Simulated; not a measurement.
# Se2Mo, a composed functional: a self-consistent calculation at fixed positions

Program: an electronic-structure code (development build), plane waves with its own PAW datasets. The cell matches entry 1528933 of the Crystallography Open Database, at 1.027 times its volume per atom.

## Input

Lengths are in Å, energies in eV and positions fractional. Keys for the starting density, mixing and convergence are left out.

```yaml
crystal:
  lattice:
    - [3.321061, 0.0, 0.0]
    - [-1.66053, 2.876127, 0.0]
    - [-1.66053, 0.958709, 6.521062]
  atoms:
    - { symbol: Se, position: [0.7497, 0.2503, 0.249], spin: 0.0 }
    - { symbol: Mo, position: [0.3333, 0.6667, 0.0], spin: 2.0 }
    - { symbol: Se, position: [0.5833, 0.4167, 0.75], spin: 0.0 }
kpoints:
  mp_grid: { grid: [4, 4, 2], shift: [0, 0, 0] }
magnetization:
  spin_polarized: true
scf:
  occupations: { method: fermi_dirac }
hamiltonian:
  pseudopotentials: { kind: paw }
  xc:
    exchange: hjs_pbesol
    correlation: pbesol
    exx: { coeff: 0.159, omega: 0.259 }
basis:
  ecutwfc: 420
```

## Result

The hybrid ran on the mesh above. Its free energy and density were then corrected to a 6×6×3 mesh, by adding the change that a PBEsol run showed between the two meshes.

- Free energy: -15777.4465 eV per cell, -5259.1488 eV per atom (its zero depends on the PAW datasets)
- Valence electrons: 46
- k-points at the start of the run: 14
- Spin: collinear, with every site's spin moment under 0.01 μB

Electrons near each atom are the smooth valence density's integral over a sphere (radii in Å: Se 1.40, Mo 1.40). The spheres may overlap, only waves up to 11 Å⁻¹ are summed, and the values aren't ionic charges.

| Atom | Electrons |
|---|---|
| Se 1 | 15.21 |
| Mo 2 | 12.84 |
| Se 3 | 15.21 |

Long-wave Fourier components of the smooth valence density, as its integral over the cell times exp(-iG·r), in electrons:

| h k l | d, Å | Re | Im |
|---|---|---|---|
| 0 0 1 | 6.521 | 12.2 | 0.00 |
| 0 0 2 | 3.260 | -14.5 | -0.14 |
| 0 1 0 | 2.845 | -12.7 | -9.47 |
| 1 0 0 | 2.845 | -12.7 | 9.47 |
| 1 -1 -1 | 2.845 | -12.8 | -9.48 |
| 0 1 1 | 2.759 | -8.63 | -2.88 |
| 1 0 -1 | 2.759 | -8.63 | 2.88 |
| 1 -1 0 | 2.759 | -8.62 | -2.88 |
| 0 1 -1 | 2.479 | 1.73 | 13.4 |
| 1 0 1 | 2.479 | 1.73 | -13.4 |
| 1 -1 -2 | 2.479 | 1.72 | 13.4 |
| 0 1 2 | 2.317 | 4.92 | 18.1 |
| 1 0 -2 | 2.317 | 4.92 | -18.1 |
| 1 -1 1 | 2.317 | 4.92 | 18.1 |

This state isn't known to be the ground state.
